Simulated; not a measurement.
# S2Nd2Li2, revPBE with spin-orbit coupling: a self-consistent calculation at fixed positions

Program: an electronic-structure code (development build), plane waves with its own PAW datasets. The cell is a known structure type with other elements put in, at an estimated volume. It was generated, and needn't be a real material.

## Input

Lengths are in Å, energies in eV and positions fractional. Keys for the starting density, mixing and convergence are left out.

```yaml
crystal:
  lattice:
    - [4.004133, 0.0, 0.0]
    - [0.0, 4.004133, 0.0]
    - [0.0, 0.0, 6.96693]
  atoms:
    - { symbol: S, position: [0.25, 0.25, 0.6493] }
    - { symbol: S, position: [0.75, 0.75, 0.3507] }
    - { symbol: Nd, position: [0.25, 0.25, 0.22921], spin: 3, spin_axis: [0.0, 0.0, 1.0] }
    - { symbol: Nd, position: [0.75, 0.75, 0.77079], spin: 3, spin_axis: [0.0, 0.0, 1.0] }
    - { symbol: Li, position: [0.75, 0.25, 0.0] }
    - { symbol: Li, position: [0.25, 0.75, 0.0] }
kpoints:
  mp_grid: { grid: [5, 5, 3], shift: [0.5, 0.5, 0.5] }
magnetization:
  noncollinear: true
  spin_orbit: true
scf:
  occupations: { method: fermi_dirac }
hamiltonian:
  pseudopotentials: { kind: paw_fr }
  xc: revpbe
basis:
  ecutwfc: 420
```

## Result

- Free energy: -16912.4434 eV per cell, -2818.7406 eV per atom (its zero depends on the PAW datasets)
- Energy extrapolated to zero smearing: -16912.3406 eV per cell
- Valence electrons: 46
- k-points at the start of the run: 75 (the crystal's symmetry wasn't imposed)
- Spin: spinor wavefunctions
- Total spin moment of the cell: about (0.0, 0.0, 9.8) μB

Electrons near each atom are the smooth valence density's integral over a sphere (radii in Å: S 1.32, Nd 1.40, Li 1.40). The spheres may overlap, only waves up to 11 Å⁻¹ are summed, and the values aren't ionic charges. The spin moments are the program's own, under a smooth weight round each atom that overlaps its neighbours', so an atom can show some of a neighbour's spin and they needn't add up to the total.

| Atom | Electrons | Spin moment (x, y, z), μB |
|---|---|---|
| S 1 | 5.32 | 0.00, 0.00, 0.01 |
| S 2 | 5.32 | 0.00, 0.00, 0.01 |
| Nd 3 | 11.74 | 0.00, 0.00, 3.38 |
| Nd 4 | 11.74 | 0.00, 0.00, 3.38 |
| Li 5 | 3.19 | 0.00, 0.00, 0.57 |
| Li 6 | 3.19 | 0.00, 0.00, 0.57 |

Long-wave Fourier components of the smooth valence density, as its integral over the cell times exp(-iG·r), in electrons:

| h k l | d, Å | Re | Im |
|---|---|---|---|
| 0 0 1 | 6.967 | 2.26 | 0.00 |
| 0 0 2 | 3.483 | -13.0 | 0.00 |
| 0 1 1 | 3.472 | -10.1 | 0.00 |
| 0 1 -1 | 3.472 | 10.1 | 0.00 |
| 1 0 1 | 3.472 | -10.1 | 0.00 |
| 1 0 -1 | 3.472 | 10.1 | 0.00 |
| 1 1 0 | 2.831 | -13.5 | 0.00 |
| 1 -1 0 | 2.831 | 13.5 | 0.00 |
| 0 1 2 | 2.628 | -6.82 | 0.00 |
| 0 1 -2 | 2.628 | 6.82 | 0.00 |
| 1 0 2 | 2.628 | -6.82 | 0.00 |
| 1 0 -2 | 2.628 | 6.82 | 0.00 |
| 1 1 1 | 2.623 | 4.21 | 0.00 |
| 1 1 -1 | 2.623 | 4.21 | 0.00 |

This state isn't known to be the ground state. An open f shell has many self-consistent states, and a run often ends in a higher one.
